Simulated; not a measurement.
# Fe2V4O8, PBE +U: a self-consistent calculation at fixed positions

Program: an electronic-structure code (development build), plane waves with its own PAW datasets. The cell matches entry 9012329 of the Crystallography Open Database, at 1.008 times its volume per atom.

## Input

Lengths are in Å, energies in eV and positions fractional. Keys for the starting density, mixing and convergence are left out.

```yaml
crystal:
  lattice:
    - [0.0, 4.23826094, 4.23826094]
    - [4.23826094, 0.0, 4.23826094]
    - [4.23826094, 4.23826094, 0.0]
  atoms:
    - { symbol: Fe, position: [0.0, 0.0, 0.0] }
    - { symbol: Fe, position: [0.25, 0.25, 0.25] }
    - { symbol: V, position: [0.625, 0.625, 0.625] }
    - { symbol: V, position: [0.125, 0.625, 0.625] }
    - { symbol: V, position: [0.625, 0.625, 0.125] }
    - { symbol: V, position: [0.625, 0.125, 0.625] }
    - { symbol: O, position: [0.386, 0.386, 0.386] }
    - { symbol: O, position: [0.408, 0.864, 0.864] }
    - { symbol: O, position: [0.386, 0.386, 0.842] }
    - { symbol: O, position: [0.864, 0.408, 0.864] }
    - { symbol: O, position: [0.842, 0.386, 0.386] }
    - { symbol: O, position: [0.864, 0.864, 0.864] }
    - { symbol: O, position: [0.386, 0.842, 0.386] }
    - { symbol: O, position: [0.864, 0.864, 0.408] }
kpoints:
  mp_grid: { grid: [4, 4, 4], shift: [0.0, 0.0, 0.0] }
magnetization:
  spin_polarized: true
scf:
  occupations: { method: cold, width: 0.1278 }
hamiltonian:
  pseudopotentials: { kind: paw }
  xc: pbe
  hubbard:
    projectors: all-electron-ortho-atomic
    sites:
      - { species: Fe, l: d, u_eff: 1.96 }
      - { species: V, l: d, u_eff: 4.24 }
basis:
  ecutwfc: 420
```

## Result

- Free energy: -25144.9052 eV per cell, -1796.0647 eV per atom (its zero depends on the PAW datasets)
- Energy extrapolated to zero smearing: -25144.9052 eV per cell
- Valence electrons: 132
- k-points at the start of the run: 36 (the crystal's symmetry wasn't imposed)
- Spin: collinear
- Total spin moment of the cell: about 0.0 μB

Electrons near each atom are the smooth valence density's integral over a sphere (radii in Å: Fe 1.40, V 1.40, O 0.95). The spheres may overlap, only waves up to 11 Å⁻¹ are summed, and the values aren't ionic charges. The spin moments are the program's own, from other spheres that don't overlap.

| Atom | Electrons | Spin moment, μB |
|---|---|---|
| Fe 1 | 15.64 | -3.22 |
| Fe 2 | 15.64 | -3.22 |
| V 3 | 12.71 | 1.55 |
| V 4 | 12.71 | 1.55 |
| V 5 | 12.71 | 1.55 |
| V 6 | 12.71 | 1.55 |
| O 7 | 5.78 | -0.05 |
| O 8 | 5.78 | -0.05 |
| O 9 | 5.78 | -0.05 |
| O 10 | 5.78 | -0.05 |
| O 11 | 5.78 | -0.05 |
| O 12 | 5.78 | -0.05 |
| O 13 | 5.78 | -0.05 |
| O 14 | 5.78 | -0.05 |

Long-wave Fourier components of the smooth valence density, as its integral over the cell times exp(-iG·r), in electrons:

| h k l | d, Å | Re | Im |
|---|---|---|---|
| 0 0 1 | 4.894 | -4.44 | 4.44 |
| 0 1 0 | 4.894 | -4.44 | 4.44 |
| 1 0 0 | 4.894 | -4.44 | 4.44 |
| 1 1 1 | 4.894 | -4.44 | -4.44 |
| 0 1 -1 | 2.997 | 23.3 | 0.00 |
| 1 0 -1 | 2.997 | 23.4 | 0.00 |
| 1 1 2 | 2.997 | 23.4 | 0.00 |
| 1 -1 0 | 2.997 | 23.4 | 0.00 |
| 1 2 1 | 2.997 | 23.4 | 0.00 |
| 2 1 1 | 2.997 | 23.3 | 0.00 |
| 0 1 2 | 2.556 | 19.9 | 19.9 |
| 0 2 1 | 2.556 | 19.9 | 19.9 |
| 1 0 2 | 2.556 | 19.7 | 19.7 |
| 1 1 -1 | 2.556 | 19.7 | -19.7 |

This state isn't known to be the ground state.
